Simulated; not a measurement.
# Ni4La3Ga2, a composed functional: a self-consistent calculation at fixed positions

Program: an electronic-structure code (development build), plane waves with its own PAW datasets. The cell matches entry 1523755 of the Crystallography Open Database, at 0.981 times its volume per atom.

## Input

Lengths are in Å, energies in eV and positions fractional. Keys for the starting density, mixing and convergence are left out.

```yaml
crystal:
  lattice:
    - [-10.20873547, 0.0, 0.0]
    - [0.67246679, -4.09754573, 2.09928489]
    - [-0.67246679, 4.09754573, 2.09928489]
  atoms:
    - { symbol: Ni, position: [0.9144, 0.3599, 0.6401] }
    - { symbol: Ni, position: [0.0856, 0.6401, 0.3599] }
    - { symbol: La, position: [0.6239, 0.379, 0.621] }
    - { symbol: La, position: [0.3761, 0.621, 0.379] }
    - { symbol: Ga, position: [0.3213, 0.214, 0.786] }
    - { symbol: Ga, position: [0.6787, 0.786, 0.214] }
    - { symbol: La, position: [0.0, 0.0, 0.0] }
    - { symbol: Ni, position: [0.7395, 0.0843, 0.9157] }
    - { symbol: Ni, position: [0.2605, 0.9157, 0.0843] }
kpoints:
  mp_grid: { grid: [2, 5, 5], shift: [0.0, 0.5, 0.5] }
magnetization:
  spin_polarized: false
scf:
  occupations: { method: fermi_dirac }
  lower_state_search: "off"
hamiltonian:
  pseudopotentials: { kind: paw }
  xc: { exchange: slater, correlation: pbe }
basis:
  ecutwfc: 420
```

## Result

- Free energy: -48345.0717 eV per cell, -5371.6746 eV per atom (its zero depends on the PAW datasets)
- Energy extrapolated to zero smearing: -48344.9698 eV per cell
- Valence electrons: 131
- k-points at the start of the run: 18
- Spin: not polarised

Electrons near each atom are the smooth valence density's integral over a sphere (radii in Å: Ni 1.38, La 1.40, Ga 1.40). The spheres may overlap, only waves up to 11 Å⁻¹ are summed, and the values aren't ionic charges.

| Atom | Electrons |
|---|---|
| Ni 1 | 17.62 |
| Ni 2 | 17.62 |
| La 3 | 8.66 |
| La 4 | 8.66 |
| Ga 5 | 12.70 |
| Ga 6 | 12.70 |
| La 7 | 8.59 |
| Ni 8 | 17.55 |
| Ni 9 | 17.55 |

Long-wave Fourier components of the smooth valence density, as its integral over the cell times exp(-iG·r), in electrons:

| h k l | d, Å | Re | Im |
|---|---|---|---|
| 1 0 0 | 10.074 | 12.7 | 0.00 |
| 2 0 0 | 5.037 | -23.1 | 0.00 |
| 0 1 -1 | 4.098 | -2.82 | 0.00 |
| 1 -1 1 | 4.030 | 13.4 | 0.00 |
| 0 0 1 | 3.737 | 8.84 | 0.00 |
| 0 1 0 | 3.737 | 8.84 | 0.00 |
| 1 1 -1 | 3.598 | 2.51 | 0.00 |
| 1 0 1 | 3.591 | -23.1 | 0.00 |
| 1 -1 0 | 3.591 | -23.1 | 0.00 |
| 2 -1 1 | 3.465 | 10.9 | 0.00 |
| 1 0 -1 | 3.422 | 4.11 | 0.00 |
| 1 1 0 | 3.422 | 4.11 | 0.00 |
| 3 0 0 | 3.358 | 34.7 | 0.00 |
| 2 0 1 | 3.113 | -55.6 | 0.00 |

This state isn't known to be the ground state.
